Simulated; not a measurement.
# I2Li2O4H8, a composed functional: a self-consistent calculation at fixed positions

Program: an electronic-structure code (development build), plane waves with its own PAW datasets. The cell is strained, with displaced atoms. It was generated, and needn't be a real material.

## Input

Lengths are in Å, energies in eV and positions fractional. Keys for the starting density, mixing and convergence are left out.

```yaml
crystal:
  lattice:
    - [5.512773, -0.12826, -0.11801]
    - [2.551833, 6.264245, -0.10868]
    - [0.930458, 3.026968, 6.000013]
  atoms:
    - { symbol: I, position: [0.256246, 0.133913, 0.220255] }
    - { symbol: I, position: [0.740751, 0.869961, 0.77795] }
    - { symbol: Li, position: [0.293056, 0.405091, 0.47839] }
    - { symbol: Li, position: [0.706267, 0.593042, 0.523674] }
    - { symbol: O, position: [0.986174, 0.703108, 0.310322] }
    - { symbol: O, position: [0.01576, 0.290046, 0.695722] }
    - { symbol: O, position: [0.606913, 0.48603, 0.305312] }
    - { symbol: O, position: [0.388737, 0.513889, 0.694677] }
    - { symbol: H, position: [0.973087, 0.714793, 0.169147] }
    - { symbol: H, position: [0.019439, 0.290861, 0.831793] }
    - { symbol: H, position: [0.071517, 0.81769, 0.285417] }
    - { symbol: H, position: [0.927334, 0.18224, 0.715908] }
    - { symbol: H, position: [0.560904, 0.628268, 0.174588] }
    - { symbol: H, position: [0.434117, 0.370676, 0.827517] }
    - { symbol: H, position: [0.727342, 0.362196, 0.263389] }
    - { symbol: H, position: [0.273885, 0.63104, 0.743052] }
kpoints:
  mp_grid: { grid: [4, 3, 3], shift: [0.0, 0.0, 0.0] }
magnetization:
  spin_polarized: false
scf:
  occupations: { method: gaussian, width: 0.0503 }
  lower_state_search: "off"
hamiltonian:
  pseudopotentials: { kind: paw }
  xc: { exchange: r2scan, correlation: pbesol }
basis:
  ecutwfc: 500
```

## Result

- Free energy: -17903.3529 eV per cell, -1118.9596 eV per atom (its zero depends on the PAW datasets)
- Energy extrapolated to zero smearing: -17903.3529 eV per cell
- Valence electrons: 72
- k-points at the start of the run: 19
- Spin: not polarised

Electrons near each atom are the smooth valence density's integral over a sphere (radii in Å: I 1.40, Li 1.40, O 0.95, H 0.66). The spheres may overlap, only waves up to 11 Å⁻¹ are summed, and the values aren't ionic charges.

| Atom | Electrons |
|---|---|
| I 1 | 15.14 |
| I 2 | 15.14 |
| Li 3 | 3.02 |
| Li 4 | 2.98 |
| O 5 | 6.07 |
| O 6 | 6.09 |
| O 7 | 6.05 |
| O 8 | 6.05 |
| H 9 | 1.15 |
| H 10 | 1.16 |
| H 11 | 1.00 |
| H 12 | 1.05 |
| H 13 | 1.13 |
| H 14 | 1.10 |
| H 15 | 0.95 |
| H 16 | 1.00 |

Long-wave Fourier components of the smooth valence density, as its integral over the cell times exp(-iG·r), in electrons:

| h k l | d, Å | Re | Im |
|---|---|---|---|
| 0 0 1 | 6.044 | -6.42 | 0.14 |
| 0 1 0 | 5.665 | -0.37 | -0.35 |
| 0 1 1 | 5.538 | 1.97 | 0.12 |
| 1 0 0 | 5.144 | 1.08 | -0.19 |
| 1 1 0 | 4.704 | -15.2 | 0.14 |
| 1 1 1 | 4.441 | -16.5 | -0.23 |
| 1 0 -1 | 4.045 | 16.7 | -0.03 |
| 1 0 1 | 3.801 | -16.4 | -0.19 |
| 0 1 -1 | 3.441 | 16.7 | -0.59 |
| 0 1 2 | 3.356 | -16.5 | 0.07 |
| 1 -1 -1 | 3.332 | 31.4 | 0.30 |
| 1 -1 0 | 3.284 | 23.7 | 0.49 |
| 1 1 -1 | 3.254 | 6.05 | -0.27 |
| 1 2 1 | 3.253 | 1.23 | 0.06 |

This state isn't known to be the ground state.
